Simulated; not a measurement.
# Pt3Lu3Sn3, r2SCAN: a self-consistent calculation at fixed positions

Program: an electronic-structure code (development build), plane waves with its own PAW datasets. The cell is a known structure type with other elements put in, at an estimated volume. It was generated, and needn't be a real material.

## Input

Lengths are in Å, energies in eV and positions fractional. Keys for the starting density, mixing and convergence are left out.

```yaml
crystal:
  lattice:
    - [7.388518, 0.0, 0.0]
    - [-3.694259, 6.398648, 0.0]
    - [0.0, 0.0, 3.950237]
  atoms:
    - { symbol: Pt, position: [0.3333, 0.6667, 0.0] }
    - { symbol: Pt, position: [0.6667, 0.3333, 0.0] }
    - { symbol: Lu, position: [0.605, 0.0, 0.5] }
    - { symbol: Lu, position: [0.395, 0.395, 0.5] }
    - { symbol: Lu, position: [0.0, 0.605, 0.5] }
    - { symbol: Pt, position: [0.0, 0.0, 0.5] }
    - { symbol: Sn, position: [0.265, 0.0, 0.0] }
    - { symbol: Sn, position: [0.735, 0.735, 0.0] }
    - { symbol: Sn, position: [0.0, 0.265, 0.0] }
kpoints:
  mp_grid: { grid: [3, 3, 5], shift: [0.0, 0.0, 0.0] }
magnetization:
  spin_polarized: false
scf:
  occupations: { method: fermi_dirac }
  lower_state_search: "off"
hamiltonian:
  pseudopotentials: { kind: paw }
  xc: r2scan
basis:
  ecutwfc: 500
```

## Result

- Free energy: -99967.6275 eV per cell, -11107.5142 eV per atom (its zero depends on the PAW datasets)
- Energy extrapolated to zero smearing: -99967.5822 eV per cell
- Valence electrons: 171
- k-points at the start of the run: 12
- Spin: not polarised

Electrons near each atom are the smooth valence density's integral over a sphere (radii in Å: Pt 1.40, Lu 1.40, Sn 1.40). The spheres may overlap, only waves up to 11 Å⁻¹ are summed, and the values aren't ionic charges.

| Atom | Electrons |
|---|---|
| Pt 1 | 17.13 |
| Pt 2 | 17.13 |
| Lu 3 | 22.85 |
| Lu 4 | 22.85 |
| Lu 5 | 22.85 |
| Pt 6 | 17.21 |
| Sn 7 | 12.44 |
| Sn 8 | 12.45 |
| Sn 9 | 12.44 |

Long-wave Fourier components of the smooth valence density, as its integral over the cell times exp(-iG·r), in electrons:

| h k l | d, Å | Re | Im |
|---|---|---|---|
| 0 1 0 | 6.399 | -3.26 | 0.00 |
| 1 0 0 | 6.399 | -3.26 | 0.00 |
| 1 -1 0 | 6.399 | -3.28 | 0.00 |
| 0 0 1 | 3.950 | -15.6 | 0.00 |
| 1 1 0 | 3.694 | 2.02 | 21.1 |
| 1 -2 0 | 3.694 | 2.02 | 21.1 |
| 2 -1 0 | 3.694 | 2.02 | -21.1 |
| 0 1 1 | 3.361 | -6.20 | 0.00 |
| 0 1 -1 | 3.361 | -6.20 | 0.00 |
| 1 0 1 | 3.361 | -6.20 | 0.00 |
| 1 0 -1 | 3.361 | -6.20 | 0.00 |
| 1 -1 1 | 3.361 | -6.22 | 0.00 |
| 1 -1 -1 | 3.361 | -6.22 | 0.00 |
| 0 2 0 | 3.199 | 18.2 | 0.00 |

This state isn't known to be the ground state.
